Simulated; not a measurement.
# O2Cd2Br6, a composed functional: a self-consistent calculation at fixed positions

Program: an electronic-structure code (development build), plane waves with its own PAW datasets. The cell is a known structure type with other elements put in, then strained and with its atoms displaced. It was generated, and needn't be a real material.

## Input

Lengths are in Å, energies in eV and positions fractional. Keys for the starting density, mixing and convergence are left out.

```yaml
crystal:
  lattice:
    - [-0.020824, 3.871802, -0.055545]
    - [8.417676, -1.981387, 0.210797]
    - [3.54088, 0.102509, -8.594174]
  atoms:
    - { symbol: O, position: [0.706813, 0.440055, 0.566019] }
    - { symbol: O, position: [0.263377, 0.564146, 0.410471] }
    - { symbol: Cd, position: [0.194657, 0.36562, 0.718592] }
    - { symbol: Cd, position: [0.847124, 0.608024, 0.293372] }
    - { symbol: Br, position: [0.333953, 0.679229, 0.74326] }
    - { symbol: Br, position: [0.678573, 0.344561, 0.223808] }
    - { symbol: Br, position: [0.637517, 0.21951, 0.942237] }
    - { symbol: Br, position: [0.411455, 0.757926, 0.084238] }
    - { symbol: Br, position: [0.096289, 0.083004, 0.660462] }
    - { symbol: Br, position: [0.960232, 0.911169, 0.344924] }
kpoints:
  mp_grid: { grid: [3, 1, 1], shift: [0, 0, 0] }
magnetization:
  spin_polarized: false
scf:
  occupations: { method: fermi_dirac }
hamiltonian:
  pseudopotentials: { kind: paw }
  xc:
    exchange: pbe
    correlation: pbe
    exx: { coeff: 0.224, omega: 0.269 }
basis:
  ecutwfc: 420
```

## Result

The hybrid ran on the mesh above. Its free energy and density were then corrected to a 5×3×2 mesh, by adding the change that a PBE run showed between the two meshes.

- Free energy: -34349.6332 eV per cell, -3434.9633 eV per atom (its zero depends on the PAW datasets)
- Valence electrons: 94
- k-points at the start of the run: 2
- Spin: not polarised

Electrons near each atom are the smooth valence density's integral over a sphere (radii in Å: O 0.95, Cd 1.40, Br 1.40). The spheres may overlap, only waves up to 11 Å⁻¹ are summed, and the values aren't ionic charges.

| Atom | Electrons |
|---|---|
| O 1 | 5.33 |
| O 2 | 5.38 |
| Cd 3 | 18.60 |
| Cd 4 | 18.85 |
| Br 5 | 5.84 |
| Br 6 | 5.91 |
| Br 7 | 5.91 |
| Br 8 | 5.93 |
| Br 9 | 5.87 |
| Br 10 | 5.82 |

Long-wave Fourier components of the smooth valence density, as its integral over the cell times exp(-iG·r), in electrons:

| h k l | d, Å | Re | Im |
|---|---|---|---|
| 0 0 1 | 8.667 | -13.9 | -1.18 |
| 0 1 0 | 7.842 | -31.5 | -1.32 |
| 0 1 1 | 7.264 | 37.3 | 1.69 |
| 0 1 -1 | 4.988 | -13.9 | -4.91 |
| 0 1 2 | 4.552 | 6.13 | -1.22 |
| 0 0 2 | 4.333 | -29.7 | 0.32 |
| 0 2 1 | 4.184 | -35.7 | -5.11 |
| 0 2 0 | 3.921 | 0.47 | -0.37 |
| 1 -1 0 | 3.776 | 4.08 | -2.38 |
| 1 0 0 | 3.740 | 9.66 | -2.19 |
| 0 2 2 | 3.632 | 15.4 | 2.49 |
| 1 0 1 | 3.585 | 17.4 | -2.03 |
| 1 -1 -1 | 3.539 | 18.3 | -3.39 |
| 1 -1 1 | 3.389 | -34.4 | 9.13 |

This state isn't known to be the ground state.
